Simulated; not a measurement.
# Pb2Ni3S2, r2SCAN: a self-consistent calculation at fixed positions

Program: an electronic-structure code (development build), plane waves with its own PAW datasets. The cell is disordered. It was generated, and needn't be a real material.

## Input

Lengths are in Å, energies in eV and positions fractional. Keys for the starting density, mixing and convergence are left out.

```yaml
crystal:
  lattice:
    - [4.696458, 0.920047, -0.034067]
    - [-0.20836, 4.786671, 0.116941]
    - [-0.286619, 0.242031, 5.464228]
  atoms:
    - { symbol: Pb, position: [0.883772, 0.167491, 0.567916] }
    - { symbol: Pb, position: [0.327803, 0.495956, 0.464079] }
    - { symbol: Ni, position: [0.393901, 0.7166, 0.995949] }
    - { symbol: Ni, position: [0.899701, 0.650741, 0.802264] }
    - { symbol: Ni, position: [0.765164, 0.234916, 0.074262] }
    - { symbol: S, position: [0.277633, 0.237894, 0.900258] }
    - { symbol: S, position: [0.765629, 0.730873, 0.329848] }
kpoints:
  mp_grid: { grid: [4, 4, 4], shift: [0.5, 0.0, 0.5] }
magnetization:
  spin_polarized: false
scf:
  occupations: { method: gaussian, width: 0.0114 }
  lower_state_search: "off"
hamiltonian:
  pseudopotentials: { kind: paw }
  xc: r2scan
basis:
  ecutwfc: 500
```

## Result

- Free energy: -43185.7472 eV per cell, -6169.3925 eV per atom (its zero depends on the PAW datasets)
- Energy extrapolated to zero smearing: -43185.7471 eV per cell
- Valence electrons: 94
- k-points at the start of the run: 32
- Spin: not polarised

Electrons near each atom are the smooth valence density's integral over a sphere (radii in Å: Pb 1.40, Ni 1.38, S 1.32). The spheres may overlap, only waves up to 11 Å⁻¹ are summed, and the values aren't ionic charges.

| Atom | Electrons |
|---|---|
| Pb 1 | 12.23 |
| Pb 2 | 12.15 |
| Ni 3 | 17.45 |
| Ni 4 | 17.56 |
| Ni 5 | 17.39 |
| S 6 | 5.42 |
| S 7 | 5.39 |

Long-wave Fourier components of the smooth valence density, as its integral over the cell times exp(-iG·r), in electrons:

| h k l | d, Å | Re | Im |
|---|---|---|---|
| 0 0 1 | 5.453 | 16.7 | 9.36 |
| 0 1 0 | 4.724 | -16.6 | 3.26 |
| 1 0 0 | 4.723 | 4.47 | 13.2 |
| 0 1 1 | 3.719 | -9.74 | 3.59 |
| 1 0 -1 | 3.684 | -8.51 | -8.79 |
| 1 1 0 | 3.630 | 17.7 | 0.54 |
| 1 0 1 | 3.467 | -9.66 | 17.9 |
| 0 1 -1 | 3.438 | 10.6 | 12.5 |
| 1 -1 0 | 3.110 | -12.1 | 14.2 |
| 1 1 1 | 3.041 | 6.43 | -26.9 |
| 1 1 -1 | 3.003 | 9.52 | 3.67 |
| 1 -1 -1 | 2.816 | -30.5 | -6.28 |
| 0 0 2 | 2.727 | 20.2 | -0.04 |
| 1 -1 1 | 2.600 | -6.50 | 1.85 |

This state isn't known to be the ground state.
